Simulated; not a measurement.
# OsCaBa2O6, PBE +U with spin-orbit coupling: a self-consistent calculation at fixed positions

Program: an electronic-structure code (development build), plane waves with its own PAW datasets. The cell is a known structure type with other elements put in, at an estimated volume. It was generated, and needn't be a real material.

## Input

Lengths are in Å, energies in eV and positions fractional. Keys for the starting density, mixing and convergence are left out.

```yaml
crystal:
  lattice:
    - [0.0, 4.18612815, 4.18612815]
    - [4.18612815, 0.0, 4.18612815]
    - [4.18612815, 4.18612815, 0.0]
  atoms:
    - { symbol: Os, position: [0.0, 0.0, 0.0] }
    - { symbol: Ca, position: [0.5, 0.5, 0.5] }
    - { symbol: Ba, position: [0.25, 0.25, 0.25] }
    - { symbol: Ba, position: [0.75, 0.75, 0.75] }
    - { symbol: O, position: [0.772328023, 0.227671977, 0.227671977] }
    - { symbol: O, position: [0.227671977, 0.772328023, 0.772328023] }
    - { symbol: O, position: [0.227671977, 0.772328023, 0.227671977] }
    - { symbol: O, position: [0.772328023, 0.227671977, 0.772328023] }
    - { symbol: O, position: [0.227671977, 0.227671977, 0.772328023] }
    - { symbol: O, position: [0.772328023, 0.772328023, 0.227671977] }
kpoints:
  mp_grid: { grid: [4, 4, 4], shift: [0.0, 0.0, 0.0] }
magnetization:
  noncollinear: true
  spin_orbit: true
scf:
  occupations: { method: fermi_dirac }
hamiltonian:
  pseudopotentials: { kind: paw_fr }
  xc: pbe
  hubbard:
    projectors: all-electron-ortho-atomic
    sites: [{ species: Os, l: d, u: 4.01, j: 0.41 }]
basis:
  ecutwfc: 420
```

## Result

- Free energy: -28548.1198 eV per cell, -2854.8120 eV per atom (its zero depends on the PAW datasets)
- Energy extrapolated to zero smearing: -28548.0601 eV per cell
- Valence electrons: 82
- k-points at the start of the run: 36 (the crystal's symmetry wasn't imposed)
- Spin: spinor wavefunctions, with every site's spin moment under 0.01 μB

Electrons near each atom are the smooth valence density's integral over a sphere (radii in Å: Os 1.40, Ca 1.40, Ba 1.40, O 0.95). The spheres may overlap, only waves up to 11 Å⁻¹ are summed, and the values aren't ionic charges.

| Atom | Electrons |
|---|---|
| Os 1 | 15.99 |
| Ca 2 | 8.80 |
| Ba 3 | 7.36 |
| Ba 4 | 7.36 |
| O 5 | 5.71 |
| O 6 | 5.71 |
| O 7 | 5.71 |
| O 8 | 5.71 |
| O 9 | 5.71 |
| O 10 | 5.71 |

Eigenvalues of the Hubbard occupation matrices (spin and orbital together):

- Os 1 5d: 0.43 0.43 0.45 0.45 0.46 0.46 0.63 0.63 0.89 0.89

Long-wave Fourier components of the smooth valence density, as its integral over the cell times exp(-iG·r), in electrons:

| h k l | d, Å | Re | Im |
|---|---|---|---|
| 0 0 1 | 4.834 | 9.22 | 0.00 |
| 0 1 0 | 4.834 | 9.22 | 0.00 |
| 1 0 0 | 4.834 | 9.22 | 0.00 |
| 1 1 1 | 4.834 | 9.22 | 0.00 |
| 0 1 1 | 4.186 | 18.5 | 0.00 |
| 1 0 1 | 4.186 | 18.5 | 0.00 |
| 1 1 0 | 4.186 | 18.5 | 0.00 |
| 0 1 -1 | 2.960 | 12.7 | 0.00 |
| 1 0 -1 | 2.960 | 12.7 | 0.00 |
| 1 1 2 | 2.960 | 12.7 | 0.00 |
| 1 2 1 | 2.960 | 12.7 | 0.00 |
| 1 -1 0 | 2.960 | 12.7 | 0.00 |
| 2 1 1 | 2.960 | 12.7 | 0.00 |
| 0 1 2 | 2.524 | 1.40 | 0.00 |

A later search on this cell and these settings reached a state 32 meV per atom lower, so the state above isn't the ground state.
